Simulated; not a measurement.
# S8P8, a composed functional: a self-consistent calculation at fixed positions

Program: an electronic-structure code (development build), plane waves with its own PAW datasets. The cell is disordered. It was generated, and needn't be a real material.

## Input

Lengths are in Å, energies in eV and positions fractional. Keys for the starting density, mixing and convergence are left out.

```yaml
crystal:
  lattice:
    - [7.660022, 1.075958, -0.396059]
    - [-0.842089, 6.788615, 0.299124]
    - [0.339756, 0.050328, 7.805738]
  atoms:
    - { symbol: S, position: [0.558929, 0.486559, 0.076915] }
    - { symbol: S, position: [0.883767, 0.256592, 0.147404] }
    - { symbol: P, position: [0.102684, 0.976788, 0.601203] }
    - { symbol: P, position: [0.664736, 0.736735, 0.535004] }
    - { symbol: P, position: [0.37568, 0.493268, 0.414491] }
    - { symbol: P, position: [0.161631, 0.553356, 0.095271] }
    - { symbol: S, position: [0.108476, 0.971981, 0.97302] }
    - { symbol: S, position: [0.884158, 0.576626, 0.826312] }
    - { symbol: S, position: [0.99346, 0.441327, 0.476746] }
    - { symbol: S, position: [0.593073, 0.925347, 0.162649] }
    - { symbol: S, position: [0.273141, 0.112838, 0.282144] }
    - { symbol: S, position: [0.944811, 0.827345, 0.289674] }
    - { symbol: P, position: [0.754006, 0.066358, 0.83303] }
    - { symbol: P, position: [0.435237, 0.81019, 0.832356] }
    - { symbol: P, position: [0.324356, 0.38602, 0.786765] }
    - { symbol: P, position: [0.675163, 0.180484, 0.463979] }
kpoints:
  mp_grid: { grid: [3, 3, 3], shift: [0.5, 0.0, 0.0] }
magnetization:
  spin_polarized: false
scf:
  occupations: { method: gaussian, width: 0.034 }
  lower_state_search: "off"
hamiltonian:
  pseudopotentials: { kind: paw }
  xc: { exchange: rpw86, correlation: pbe }
basis:
  ecutwfc: 420
```

## Result

- Free energy: -13459.4300 eV per cell, -841.2144 eV per atom (its zero depends on the PAW datasets)
- Energy extrapolated to zero smearing: -13459.4232 eV per cell
- Valence electrons: 88
- k-points at the start of the run: 14
- Spin: not polarised

Electrons near each atom are the smooth valence density's integral over a sphere (radii in Å: S 1.32, P 1.39). The spheres may overlap, only waves up to 11 Å⁻¹ are summed, and the values aren't ionic charges.

| Atom | Electrons |
|---|---|
| S 1 | 4.83 |
| S 2 | 4.82 |
| P 3 | 3.68 |
| P 4 | 3.75 |
| P 5 | 3.76 |
| P 6 | 3.70 |
| S 7 | 4.87 |
| S 8 | 4.82 |
| S 9 | 4.82 |
| S 10 | 4.83 |
| S 11 | 4.83 |
| S 12 | 4.85 |
| P 13 | 3.70 |
| P 14 | 3.74 |
| P 15 | 3.72 |
| P 16 | 3.70 |

Long-wave Fourier components of the smooth valence density, as its integral over the cell times exp(-iG·r), in electrons:

| h k l | d, Å | Re | Im |
|---|---|---|---|
| 0 0 1 | 7.805 | 4.06 | -7.25 |
| 1 0 0 | 7.744 | 4.99 | 2.42 |
| 0 1 0 | 6.840 | 0.85 | 0.95 |
| 1 0 -1 | 5.519 | -1.13 | -0.38 |
| 1 0 1 | 5.476 | -1.53 | -1.13 |
| 0 1 1 | 5.262 | -2.36 | -0.66 |
| 1 1 0 | 5.163 | -0.06 | 0.05 |
| 1 -1 0 | 5.091 | 2.87 | 2.28 |
| 0 1 -1 | 5.034 | 5.21 | 3.98 |
| 1 1 1 | 4.364 | 6.82 | -2.17 |
| 1 -1 -1 | 4.341 | -1.31 | 0.76 |
| 1 1 -1 | 4.251 | 3.74 | -2.31 |
| 1 -1 1 | 4.191 | -0.66 | -0.34 |
| 0 0 2 | 3.903 | 0.32 | 1.79 |

This state isn't known to be the ground state.
